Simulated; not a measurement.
# I8C4H8, PBE: a self-consistent calculation at fixed positions

Program: an electronic-structure code (development build), plane waves with its own PAW datasets. The cell is strained, with displaced atoms. It was generated, and needn't be a real material.

## Input

Lengths are in Å, energies in eV and positions fractional. Keys for the starting density, mixing and convergence are left out.

```yaml
crystal:
  lattice:
    - [-7.300649, -0.056399, 4.836202]
    - [7.205232, -0.029933, 4.689196]
    - [-0.012025, 6.574751, 2.3219]
  atoms:
    - { symbol: I, position: [0.04871, 0.060726, 0.265342] }
    - { symbol: I, position: [0.057153, 0.555372, 0.266483] }
    - { symbol: I, position: [0.554233, 0.049217, 0.281501] }
    - { symbol: I, position: [0.549279, 0.54043, 0.295542] }
    - { symbol: I, position: [0.175591, 0.196704, 0.74312] }
    - { symbol: I, position: [0.198596, 0.681644, 0.732439] }
    - { symbol: I, position: [0.689475, 0.189507, 0.726595] }
    - { symbol: I, position: [0.697402, 0.70034, 0.709919] }
    - { symbol: C, position: [0.494585, 0.493709, 0.014267] }
    - { symbol: C, position: [0.511529, 0.996878, 0.983064] }
    - { symbol: C, position: [0.991141, 0.496542, 0.002641] }
    - { symbol: C, position: [0.987887, 0.992489, 0.006617] }
    - { symbol: H, position: [0.383081, 0.504999, 0.993073] }
    - { symbol: H, position: [0.374107, 0.993128, 0.995583] }
    - { symbol: H, position: [0.871437, 0.477494, 0.013468] }
    - { symbol: H, position: [0.885917, 0.99792, 0.999169] }
    - { symbol: H, position: [0.491667, 0.381415, 0.986599] }
    - { symbol: H, position: [0.481803, 0.865882, 0.014929] }
    - { symbol: H, position: [0.002293, 0.384498, 0.997493] }
    - { symbol: H, position: [0.981951, 0.879488, 0.999555] }
kpoints:
  mp_grid: { grid: [3, 3, 3], shift: [0.5, 0.5, 0.5] }
magnetization:
  spin_polarized: false
scf:
  occupations: { method: fermi_dirac }
  lower_state_search: "off"
hamiltonian:
  pseudopotentials: { kind: paw }
  xc: pbe
basis:
  ecutwfc: 420
```

## Result

- Free energy: -61229.7302 eV per cell, -3061.4865 eV per atom (its zero depends on the PAW datasets)
- Energy extrapolated to zero smearing: -61229.7302 eV per cell
- Valence electrons: 160
- k-points at the start of the run: 14
- Spin: not polarised

Electrons near each atom are the smooth valence density's integral over a sphere (radii in Å: I 1.40, C 1.06, H 0.66). The spheres may overlap, only waves up to 11 Å⁻¹ are summed, and the values aren't ionic charges.

| Atom | Electrons |
|---|---|
| I 1 | 15.15 |
| I 2 | 15.14 |
| I 3 | 15.05 |
| I 4 | 15.07 |
| I 5 | 15.12 |
| I 6 | 15.09 |
| I 7 | 15.14 |
| I 8 | 15.01 |
| C 9 | 4.16 |
| C 10 | 4.13 |
| C 11 | 4.36 |
| C 12 | 4.53 |
| H 13 | 0.92 |
| H 14 | 0.77 |
| H 15 | 1.02 |
| H 16 | 1.13 |
| H 17 | 0.98 |
| H 18 | 0.96 |
| H 19 | 0.98 |
| H 20 | 1.05 |

Long-wave Fourier components of the smooth valence density, as its integral over the cell times exp(-iG·r), in electrons:

| h k l | d, Å | Re | Im |
|---|---|---|---|
| 1 0 0 | 7.723 | 1.05 | 0.85 |
| 0 1 0 | 7.585 | -0.83 | -1.41 |
| 1 -1 0 | 7.252 | -0.04 | 5.30 |
| 0 0 1 | 6.596 | 2.70 | 0.16 |
| 1 0 1 | 5.882 | 4.71 | -3.76 |
| 0 1 1 | 5.834 | 1.32 | -2.09 |
| 1 -1 -1 | 4.887 | 1.13 | 0.51 |
| 1 -1 1 | 4.871 | -4.08 | -0.26 |
| 1 1 0 | 4.505 | 0.40 | 2.19 |
| 1 1 1 | 4.453 | 0.09 | -0.74 |
| 1 0 -1 | 4.445 | 4.87 | -3.95 |
| 0 1 -1 | 4.412 | 2.46 | -2.51 |
| 2 -1 0 | 4.296 | 5.40 | 3.38 |
| 1 -2 0 | 4.225 | -0.33 | 3.50 |

This state isn't known to be the ground state.
